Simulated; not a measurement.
# Ni10Pu2, PBE: a self-consistent calculation at fixed positions

Program: an electronic-structure code (development build), plane waves with its own PAW datasets. The cell matches entry 1522813 of the Crystallography Open Database, at 1.020 times its volume per atom.

## Input

Lengths are in Å, energies in eV and positions fractional. Keys for the starting density, mixing and convergence are left out.

```yaml
crystal:
  lattice:
    - [4.90713373, 0.0, 0.0]
    - [-2.45356687, 4.2496986, 0.0]
    - [0.0, 0.0, 7.99233678]
  atoms:
    - { symbol: Ni, position: [0.5, 0.0, 0.25] }
    - { symbol: Ni, position: [0.5, 0.0, 0.75] }
    - { symbol: Ni, position: [0.5, 0.5, 0.25] }
    - { symbol: Ni, position: [0.5, 0.5, 0.75] }
    - { symbol: Ni, position: [0.0, 0.5, 0.25] }
    - { symbol: Ni, position: [0.0, 0.5, 0.75] }
    - { symbol: Pu, position: [0.0, 0.0, 0.0] }
    - { symbol: Pu, position: [0.0, 0.0, 0.5] }
    - { symbol: Ni, position: [0.3333, 0.6667, 0.0] }
    - { symbol: Ni, position: [0.3333, 0.6667, 0.5] }
    - { symbol: Ni, position: [0.6666, 0.3333, 0.0] }
    - { symbol: Ni, position: [0.6666, 0.3333, 0.5] }
kpoints:
  mp_grid: { grid: [4, 4, 3], shift: [0.0, 0.0, 0.0] }
magnetization:
  spin_polarized: true
scf:
  occupations: { method: fermi_dirac }
hamiltonian:
  pseudopotentials: { kind: paw }
  xc: pbe
basis:
  ecutwfc: 420
```

## Result

- Free energy: -88543.6411 eV per cell, -7378.6368 eV per atom (its zero depends on the PAW datasets)
- Energy extrapolated to zero smearing: -88543.2104 eV per cell
- Valence electrons: 212
- k-points at the start of the run: 14
- Spin: collinear

Electrons near each atom are the smooth valence density's integral over a sphere (radii in Å: Ni 1.38, Pu 1.40). The spheres may overlap, only waves up to 11 Å⁻¹ are summed, and the values aren't ionic charges. The spin moments are the program's own, from other spheres that don't overlap.

| Atom | Electrons | Spin moment, μB |
|---|---|---|
| Ni 1 | 17.90 | -0.46 |
| Ni 2 | 17.90 | -0.46 |
| Ni 3 | 17.90 | -0.46 |
| Ni 4 | 17.90 | -0.46 |
| Ni 5 | 17.90 | -0.46 |
| Ni 6 | 17.90 | -0.46 |
| Pu 7 | 13.28 | 4.62 |
| Pu 8 | 13.28 | 4.62 |
| Ni 9 | 17.94 | -0.43 |
| Ni 10 | 17.94 | -0.43 |
| Ni 11 | 17.94 | -0.43 |
| Ni 12 | 17.94 | -0.43 |

Long-wave Fourier components of the smooth valence density, as the integral over the cell of the density times exp(-iG·r), in electrons:

| h k l | d, Å | Re | Im |
|---|---|---|---|
| 1 -1 0 | 4.250 | -40.9 | -0.01 |
| 1 0 0 | 4.250 | -40.9 | -0.01 |
| 0 1 0 | 4.250 | -40.9 | 0.00 |
| 0 0 2 | 3.996 | -10.2 | 0.00 |
| 1 0 2 | 2.911 | 14.3 | -0.01 |
| 1 0 -2 | 2.911 | 14.3 | -0.01 |
| 1 -1 2 | 2.911 | 14.3 | -0.01 |
| 1 -1 -2 | 2.911 | 14.3 | -0.01 |
| 0 1 2 | 2.911 | 14.3 | 0.00 |
| 0 1 -2 | 2.911 | 14.3 | 0.00 |
| 2 -1 0 | 2.454 | 35.0 | 0.03 |
| 1 1 0 | 2.454 | 35.0 | 0.02 |
| 1 -2 0 | 2.454 | 35.0 | 0.02 |
| 2 -2 0 | 2.125 | 51.9 | -0.01 |

This state isn't known to be the ground state. An open f shell has many self-consistent states, and a run often ends in a higher one.
